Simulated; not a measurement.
# GeOH2, a composed functional: a self-consistent calculation at fixed positions

Program: an electronic-structure code (development build), plane waves with its own PAW datasets. The system is an isolated atom, molecule or cluster in a periodic box.

## Input

Lengths are in Å, energies in eV and positions fractional. Keys for the starting density, mixing and convergence are left out.

```yaml
crystal:
  lattice:
    - [12.388862, 0.0, 0.0]
    - [0.0, 11.156135, 0.0]
    - [0.0, 0.0, 11.96064]
  atoms:
    - { symbol: Ge, position: [0.515090152, 0.507080821, 0.515516246] }
    - { symbol: O, position: [0.398777335, 0.537008447, 0.561487014] }
    - { symbol: H, position: [0.541991794, 0.442841306, 0.413054586] }
    - { symbol: H, position: [0.601222665, 0.557158694, 0.586945414] }
kpoints:
  mp_grid: { grid: [1, 1, 1], shift: [0.0, 0.0, 0.0] }
magnetization:
  spin_polarized: false
scf:
  occupations: { method: fermi_dirac }
  lower_state_search: "off"
hamiltonian:
  pseudopotentials: { kind: paw }
  xc: { exchange: r2scan, correlation: pbesol }
basis:
  ecutwfc: 500
```

## Result

- Free energy: -4907.3237 eV per cell, -1226.8309 eV per atom (its zero depends on the PAW datasets)
- Energy extrapolated to zero smearing: -4907.3237 eV per cell
- Valence electrons: 22
- k-points at the start of the run: 1
- Spin: not polarised

Electrons near each atom are the smooth valence density's integral over a sphere (radii in Å: Ge 1.40, O 0.95, H 0.66). The spheres may overlap, only waves up to 11 Å⁻¹ are summed, and the values aren't ionic charges.

| Atom | Electrons |
|---|---|
| Ge 1 | 14.36 |
| O 2 | 5.77 |
| H 3 | 0.74 |
| H 4 | 0.73 |

Long-wave Fourier components of the smooth valence density, as its integral over the cell times exp(-iG·r), in electrons:

| h k l | d, Å | Re | Im |
|---|---|---|---|
| 1 0 0 | 12.389 | -19.9 | -1.70 |
| 0 0 1 | 11.961 | -20.6 | 3.69 |
| 0 1 0 | 11.156 | -21.1 | 2.05 |
| 1 0 1 | 8.605 | 19.8 | -1.55 |
| 1 0 -1 | 8.605 | 17.6 | 4.56 |
| 1 1 0 | 8.290 | 19.8 | -0.07 |
| 1 -1 0 | 8.290 | 18.4 | 3.27 |
| 0 1 1 | 8.158 | 18.8 | -5.41 |
| 0 1 -1 | 8.158 | 20.7 | 1.63 |
| 1 1 1 | 6.814 | -18.9 | 3.21 |
| 1 1 -1 | 6.814 | -18.4 | -2.94 |
| 1 -1 1 | 6.814 | -19.2 | -0.19 |
| 1 -1 -1 | 6.814 | -15.5 | -5.73 |
| 2 0 0 | 6.194 | 14.7 | 2.03 |

This state isn't known to be the ground state.
